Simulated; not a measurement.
# CrS2Li, a composed functional: a self-consistent calculation at fixed positions

Program: an electronic-structure code (development build), plane waves with its own PAW datasets. The cell matches entry 4344371 of the Crystallography Open Database, at 1.032 times its volume per atom.

## Input

Lengths are in Å, energies in eV and positions fractional. Keys for the starting density, mixing and convergence are left out.

```yaml
crystal:
  lattice:
    - [1.746495, 3.025015, 0.0]
    - [-1.746495, 3.025015, 0.0]
    - [0.0, 0.0, 6.084434]
  atoms:
    - { symbol: Cr, position: [0.0, 0.0, 0.0], spin: 3.0 }
    - { symbol: S, position: [0.3333, 0.3334, 0.2247] }
    - { symbol: S, position: [0.6667, 0.6666, 0.7753] }
    - { symbol: Li, position: [0.0, 0.0, 0.5] }
kpoints:
  mp_grid: { grid: [4, 4, 2], shift: [0, 0, 0] }
magnetization:
  spin_polarized: true
scf:
  occupations: { method: cold, width: 0.0457 }
hamiltonian:
  pseudopotentials: { kind: paw }
  xc:
    exchange: pbe
    correlation: pbe
    exx: { coeff: 0.358, omega: 0.281 }
basis:
  ecutwfc: 420
```

## Result

The hybrid ran on the mesh above. Its free energy and density were then corrected to a 6×6×3 mesh, by adding the change that a PBE run showed between the two meshes.

- Free energy: -5392.0319 eV per cell, -1348.0080 eV per atom (its zero depends on the PAW datasets)
- Valence electrons: 29
- k-points at the start of the run: 14
- Spin: collinear
- Total spin moment of the cell: about 3.0 μB

Electrons near each atom are the smooth valence density's integral over a sphere (radii in Å: Cr 1.40, S 1.32, Li 1.40). The spheres may overlap, only waves up to 11 Å⁻¹ are summed, and the values aren't ionic charges. The spin moments are the program's own, from other spheres that don't overlap.

| Atom | Electrons | Spin moment, μB |
|---|---|---|
| Cr 1 | 13.27 | 2.91 |
| S 2 | 5.48 | -0.09 |
| S 3 | 5.48 | -0.09 |
| Li 4 | 2.70 | -0.01 |

Long-wave Fourier components of the smooth valence density, as its integral over the cell times exp(-iG·r), in electrons:

| h k l | d, Å | Re | Im |
|---|---|---|---|
| 0 0 1 | 6.084 | 11.5 | 0.00 |
| 0 0 2 | 3.042 | 6.03 | 0.00 |
| 0 1 0 | 3.025 | 8.48 | 0.00 |
| 1 0 0 | 3.025 | 8.48 | 0.00 |
| 1 1 0 | 3.025 | 8.48 | 0.00 |
| 0 1 1 | 2.709 | 2.83 | 0.00 |
| 0 1 -1 | 2.709 | 10.3 | 0.00 |
| 1 0 1 | 2.709 | 2.83 | 0.00 |
| 1 0 -1 | 2.709 | 10.3 | 0.00 |
| 1 1 1 | 2.709 | 10.3 | 0.00 |
| 1 1 -1 | 2.709 | 2.83 | 0.00 |
| 0 1 2 | 2.145 | 9.03 | 0.00 |
| 0 1 -2 | 2.145 | 10.2 | 0.00 |
| 1 0 2 | 2.145 | 9.02 | 0.00 |

This state isn't known to be the ground state.
